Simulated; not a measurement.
# Al4Mg2Li2W2Sr4H2, a composed functional: a self-consistent calculation at fixed positions

Program: an electronic-structure code (development build), plane waves with its own PAW datasets. The cell is a stack of two films. It was generated, and needn't be a real material.

## Input

Lengths are in Å, energies in eV and positions fractional. Keys for the starting density, mixing and convergence are left out.

```yaml
crystal:
  lattice:
    - [4.220005, -0.004924, 0.00127]
    - [2.114267, -3.650391, -0.005618]
    - [0.006258, 0.035588, 20.773917]
  atoms:
    - { symbol: Al, position: [0.8269, 0.878616, 0.118475], spin: 0.0 }
    - { symbol: Al, position: [0.171167, 0.208087, 0.299932], spin: 0.0 }
    - { symbol: Al, position: [0.150017, 0.217802, 0.021887], spin: 0.0 }
    - { symbol: Al, position: [0.490376, 0.545668, 0.20827], spin: 0.0 }
    - { symbol: Mg, position: [0.509924, 0.529065, 0.066738], spin: 0.0 }
    - { symbol: Mg, position: [0.832779, 0.894064, 0.254318], spin: 0.0 }
    - { symbol: Li, position: [0.170075, 0.20952, 0.158532], spin: 0.0 }
    - { symbol: Li, position: [0.489952, 0.560027, 0.349005], spin: 0.0 }
    - { symbol: W, position: [0.835039, 0.70163, 0.416892], spin: 1.0 }
    - { symbol: W, position: [0.505518, 0.359148, 0.719594], spin: 1.0 }
    - { symbol: Sr, position: [0.491617, 0.355596, 0.482353], spin: 0.0 }
    - { symbol: Sr, position: [0.169106, 0.036655, 0.789768], spin: 0.0 }
    - { symbol: Sr, position: [0.846585, 0.690277, 0.654601], spin: 0.0 }
    - { symbol: Sr, position: [0.506988, 0.35806, 0.962006], spin: 0.0 }
    - { symbol: H, position: [0.159693, 0.032884, 0.568415], spin: 0.0 }
    - { symbol: H, position: [0.839257, 0.682634, 0.873712], spin: 0.0 }
kpoints:
  mp_grid: { grid: [5, 5, 1], shift: [0.5, 0.5, 0.5] }
magnetization:
  spin_polarized: true
scf:
  occupations: { method: fermi_dirac, width: 0.0942 }
hamiltonian:
  pseudopotentials: { kind: paw }
  xc: { exchange: { slater: 0.43, pbe: 0.57 }, correlation: pbe }
basis:
  ecutwfc: 420
```

## Result

- Free energy: -40727.9158 eV per cell, -2545.4947 eV per atom (its zero depends on the PAW datasets)
- Energy extrapolated to zero smearing: -40727.7915 eV per cell
- Valence electrons: 108
- k-points at the start of the run: 13
- Spin: collinear
- Total spin moment of the cell: about 0.2 μB

Electrons near each atom are the smooth valence density's integral over a sphere (radii in Å: Al 1.40, Mg 1.40, Li 1.40, W 1.40, Sr 1.40, H 0.66). The spheres may overlap, only waves up to 11 Å⁻¹ are summed, and the values aren't ionic charges. The spin moments are the program's own, from other spheres that don't overlap.

| Atom | Electrons | Spin moment, μB |
|---|---|---|
| Al 1 | 2.12 | 0.00 |
| Al 2 | 2.06 | 0.02 |
| Al 3 | 2.53 | 0.00 |
| Al 4 | 2.15 | 0.00 |
| Mg 5 | 9.60 | 0.00 |
| Mg 6 | 9.36 | 0.00 |
| Li 7 | 3.15 | 0.00 |
| Li 8 | 3.26 | -0.02 |
| W 9 | 12.31 | -1.34 |
| W 10 | 12.55 | 1.96 |
| Sr 11 | 8.30 | -0.14 |
| Sr 12 | 8.27 | 0.10 |
| Sr 13 | 8.31 | 0.11 |
| Sr 14 | 8.42 | 0.00 |
| H 15 | 0.52 | 0.00 |
| H 16 | 0.53 | 0.01 |

Long-wave Fourier components of the smooth valence density, as its integral over the cell times exp(-iG·r), in electrons:

| h k l | d, Å | Re | Im |
|---|---|---|---|
| 0 0 1 | 20.774 | -4.59 | -0.15 |
| 0 0 2 | 10.387 | -6.19 | -0.84 |
| 0 0 3 | 6.925 | 11.0 | -23.3 |
| 0 0 4 | 5.194 | 16.4 | 13.9 |
| 0 0 5 | 4.155 | -2.24 | -12.0 |
| 1 1 0 | 3.657 | 5.85 | 15.7 |
| 1 0 0 | 3.649 | -13.2 | 11.9 |
| 0 1 0 | 3.648 | -14.2 | 1.16 |
| 1 1 -1 | 3.602 | 10.5 | -11.7 |
| 1 1 1 | 3.600 | 16.9 | -2.23 |
| 1 0 1 | 3.596 | 0.81 | -14.8 |
| 0 1 -1 | 3.595 | -12.2 | -6.40 |
| 1 0 -1 | 3.593 | -17.0 | -3.82 |
| 0 1 1 | 3.591 | 11.4 | -11.5 |

This state isn't known to be the ground state.
